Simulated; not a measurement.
# Na5OsF6, a composed functional: a self-consistent calculation at fixed positions

Program: an electronic-structure code (development build), plane waves with its own PAW datasets. The cell is a known structure type with other elements put in, then strained and with its atoms displaced. It was generated, and needn't be a real material.

## Input

Lengths are in Å, energies in eV and positions fractional. Keys for the starting density, mixing and convergence are left out.

```yaml
crystal:
  lattice:
    - [2.903438, 4.493559, 0.033791]
    - [2.902569, -4.492994, 0.039707]
    - [1.984605, 0.003747, -5.414175]
  atoms:
    - { symbol: Na, position: [0.654815, 0.303091, 0.016032] }
    - { symbol: Na, position: [0.331304, 0.677532, 0.022283] }
    - { symbol: Na, position: [0.828967, 0.179547, 0.502992] }
    - { symbol: Na, position: [0.184235, 0.831224, 0.512532] }
    - { symbol: Na, position: [0.500821, 0.496792, 0.509765] }
    - { symbol: Os, position: [0.995581, 0.00683, 0.997895] }
    - { symbol: F, position: [0.646978, 0.934907, 0.226723] }
    - { symbol: F, position: [0.046235, 0.32005, 0.800099] }
    - { symbol: F, position: [0.347001, 0.083826, 0.773948] }
    - { symbol: F, position: [0.931344, 0.671179, 0.201277] }
    - { symbol: F, position: [0.807019, 0.797198, 0.78602] }
    - { symbol: F, position: [0.194718, 0.196129, 0.210829] }
kpoints:
  mp_grid: { grid: [4, 4, 4], shift: [0.0, 0.5, 0.0] }
magnetization:
  spin_polarized: false
scf:
  occupations: { method: fermi_dirac, width: 0.1114 }
  lower_state_search: "off"
hamiltonian:
  pseudopotentials: { kind: paw }
  xc: { exchange: { rpw86: 0.55, rpbe: 0.45 }, correlation: lyp }
basis:
  ecutwfc: 420
```

## Result

- Free energy: -23770.6094 eV per cell, -1980.8841 eV per atom (its zero depends on the PAW datasets)
- Energy extrapolated to zero smearing: -23770.5544 eV per cell
- Valence electrons: 103
- k-points at the start of the run: 32
- Spin: not polarised

Electrons near each atom are the smooth valence density's integral over a sphere (radii in Å: Na 1.40, Os 1.40, F 0.96). The spheres may overlap, only waves up to 11 Å⁻¹ are summed, and the values aren't ionic charges.

| Atom | Electrons |
|---|---|
| Na 1 | 8.58 |
| Na 2 | 8.48 |
| Na 3 | 8.46 |
| Na 4 | 8.47 |
| Na 5 | 8.50 |
| Os 6 | 16.75 |
| F 7 | 6.83 |
| F 8 | 6.96 |
| F 9 | 6.83 |
| F 10 | 6.88 |
| F 11 | 6.80 |
| F 12 | 6.81 |

Long-wave Fourier components of the smooth valence density, as its integral over the cell times exp(-iG·r), in electrons:

| h k l | d, Å | Re | Im |
|---|---|---|---|
| 0 0 1 | 5.439 | 14.2 | -0.48 |
| 0 1 0 | 4.677 | 15.5 | -2.00 |
| 1 0 0 | 4.676 | 12.2 | 0.43 |
| 1 -1 0 | 4.493 | 11.0 | 0.34 |
| 1 0 1 | 4.182 | 11.2 | 1.79 |
| 0 1 1 | 4.179 | 12.0 | -0.29 |
| 1 -1 1 | 3.466 | 6.94 | 2.41 |
| 1 -1 -1 | 3.462 | 4.33 | -0.73 |
| 0 1 -1 | 3.135 | 1.74 | -1.10 |
| 1 0 -1 | 3.133 | 3.88 | -1.04 |
| 1 1 1 | 2.857 | 1.57 | 1.76 |
| 1 1 0 | 2.738 | 14.9 | -0.17 |
| 0 0 2 | 2.719 | 12.1 | -4.93 |
| 1 0 2 | 2.709 | -5.31 | 1.64 |

This state isn't known to be the ground state.
